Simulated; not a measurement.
# Bi2O4Br2Sr2, a composed functional: a self-consistent calculation at fixed positions

Program: an electronic-structure code (development build), plane waves with its own PAW datasets. The cell is a known structure type with other elements put in, at an estimated volume, with no exact symmetry. It was generated, and needn't be a real material.

## Input

Lengths are in Å, energies in eV and positions fractional. Keys for the starting density, mixing and convergence are left out.

```yaml
crystal:
  lattice:
    - [5.61925965, -0.05662547, -0.00789267]
    - [2.87258556, -6.29310271, 0.03779402]
    - [0.00772624, 0.0367531, -5.47006758]
  atoms:
    - { symbol: Bi, position: [0.03312, 0.855858, 0.768012] }
    - { symbol: Bi, position: [0.917747, 0.175818, 0.252114] }
    - { symbol: O, position: [0.262331, 0.962106, 0.029841] }
    - { symbol: O, position: [0.736512, 0.003489, 0.519018] }
    - { symbol: O, position: [0.792547, 0.967431, 0.030528] }
    - { symbol: O, position: [0.243802, 0.02503, 0.502986] }
    - { symbol: Br, position: [0.720192, 0.494056, 0.732124] }
    - { symbol: Br, position: [0.251014, 0.495889, 0.25373] }
    - { symbol: Sr, position: [0.375326, 0.233142, 0.715861] }
    - { symbol: Sr, position: [0.610588, 0.775039, 0.29102] }
kpoints:
  mp_grid: { grid: [4, 3, 4], shift: [0.0, 0.0, 0.5] }
magnetization:
  spin_polarized: false
scf:
  occupations: { method: gaussian, width: 0.0514 }
  lower_state_search: "off"
hamiltonian:
  pseudopotentials: { kind: paw }
  xc: { exchange: r2scan, correlation: pbesol }
basis:
  ecutwfc: 500
```

## Result

- Free energy: -39862.6198 eV per cell, -3986.2620 eV per atom (its zero depends on the PAW datasets)
- Energy extrapolated to zero smearing: -39862.6198 eV per cell
- Valence electrons: 88
- k-points at the start of the run: 24
- Spin: not polarised

Electrons near each atom are the smooth valence density's integral over a sphere (radii in Å: Bi 1.40, O 0.95, Br 1.40, Sr 1.40). The spheres may overlap, only waves up to 11 Å⁻¹ are summed, and the values aren't ionic charges.

| Atom | Electrons |
|---|---|
| Bi 1 | 13.15 |
| Bi 2 | 12.74 |
| O 3 | 5.71 |
| O 4 | 5.81 |
| O 5 | 5.87 |
| O 6 | 5.76 |
| Br 7 | 6.20 |
| Br 8 | 6.19 |
| Sr 9 | 8.22 |
| Sr 10 | 8.19 |

Long-wave Fourier components of the smooth valence density, as the integral over the cell of the density times exp(-iG·r), in electrons:

| h k l | d, Å | Re | Im |
|---|---|---|---|
| 0 1 0 | 6.263 | 26.5 | -0.17 |
| 0 0 1 | 5.470 | -3.28 | -1.38 |
| 1 1 0 | 5.165 | 8.56 | 1.00 |
| 1 0 0 | 5.088 | 10.2 | 2.35 |
| 0 1 -1 | 4.148 | 4.98 | 3.87 |
| 0 1 1 | 4.093 | -3.92 | 4.17 |
| 1 1 -1 | 3.761 | 16.0 | 1.44 |
| 1 1 1 | 3.750 | -6.51 | 1.25 |
| 1 0 1 | 3.741 | 10.1 | -0.49 |
| 1 0 -1 | 3.710 | -1.78 | -1.19 |
| 1 2 0 | 3.384 | 3.03 | 0.45 |
| 1 -1 0 | 3.320 | 10.7 | 0.93 |
| 0 2 0 | 3.132 | 7.41 | 4.70 |
| 1 2 -1 | 2.890 | 29.5 | 1.38 |

This state isn't known to be the ground state.
